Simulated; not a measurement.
# Te2Cs4O6, r2SCAN: a self-consistent calculation at fixed positions

Program: an electronic-structure code (development build), plane waves with its own PAW datasets. The cell is a known structure type with other elements put in, at an estimated volume. It was generated, and needn't be a real material.

## Input

Lengths are in Å, energies in eV and positions fractional. Keys for the starting density, mixing and convergence are left out.

```yaml
crystal:
  lattice:
    - [0.0, 6.616183, 0.0]
    - [5.73811, -3.308092, 0.0]
    - [0.0, 0.0, -7.64741]
  atoms:
    - { symbol: Te, position: [0.34, 0.68, 0.648] }
    - { symbol: Te, position: [0.66, 0.32, 0.352] }
    - { symbol: Cs, position: [0.666, 0.332, 0.875] }
    - { symbol: Cs, position: [0.334, 0.668, 0.125] }
    - { symbol: O, position: [0.766, 0.532, 0.546] }
    - { symbol: O, position: [0.234, 0.468, 0.454] }
    - { symbol: Cs, position: [0.0, 0.0, 0.5] }
    - { symbol: Cs, position: [0.0, 0.0, 0.0] }
    - { symbol: O, position: [0.19, 0.81, 0.781] }
    - { symbol: O, position: [0.38, 0.19, 0.219] }
    - { symbol: O, position: [0.81, 0.19, 0.219] }
    - { symbol: O, position: [0.62, 0.81, 0.781] }
kpoints:
  mp_grid: { grid: [3, 3, 3], shift: [0.0, 0.5, 0.0] }
magnetization:
  spin_polarized: false
scf:
  occupations: { method: fermi_dirac, width: 0.0162 }
  lower_state_search: "off"
hamiltonian:
  pseudopotentials: { kind: paw }
  xc: r2scan
basis:
  ecutwfc: 500
```

## Result

- Free energy: -40141.1063 eV per cell, -3345.0922 eV per atom (its zero depends on the PAW datasets)
- Energy extrapolated to zero smearing: -40141.1006 eV per cell
- Valence electrons: 104
- k-points at the start of the run: 10
- Spin: not polarised

Electrons near each atom are the smooth valence density's integral over a sphere (radii in Å: Te 1.40, Cs 1.40, O 0.95). The spheres may overlap, only waves up to 11 Å⁻¹ are summed, and the values aren't ionic charges.

| Atom | Electrons |
|---|---|
| Te 1 | 14.64 |
| Te 2 | 14.64 |
| Cs 3 | 6.70 |
| Cs 4 | 6.70 |
| O 5 | 5.63 |
| O 6 | 5.63 |
| Cs 7 | 6.74 |
| Cs 8 | 6.74 |
| O 9 | 5.67 |
| O 10 | 5.67 |
| O 11 | 5.67 |
| O 12 | 5.67 |

Long-wave Fourier components of the smooth valence density, as the integral over the cell of the density times exp(-iG·r), in electrons:

| h k l | d, Å | Re | Im |
|---|---|---|---|
| 0 0 1 | 7.647 | -13.6 | 0.00 |
| 0 1 0 | 5.738 | -7.41 | 0.00 |
| 1 0 0 | 5.732 | -10.8 | 0.00 |
| 1 -1 0 | 5.732 | -10.8 | 0.00 |
| 0 1 1 | 4.590 | -17.5 | 0.00 |
| 0 1 -1 | 4.590 | 46.0 | 0.00 |
| 1 0 1 | 4.587 | 11.3 | 0.00 |
| 1 0 -1 | 4.587 | -7.20 | 0.00 |
| 1 -1 1 | 4.587 | -7.20 | 0.00 |
| 1 -1 -1 | 4.587 | 11.3 | 0.00 |
| 0 0 2 | 3.824 | -7.72 | 0.00 |
| 1 1 0 | 3.312 | 32.1 | 0.00 |
| 1 -2 0 | 3.312 | 32.1 | 0.00 |
| 2 -1 0 | 3.308 | 26.5 | 0.00 |

This state isn't known to be the ground state.
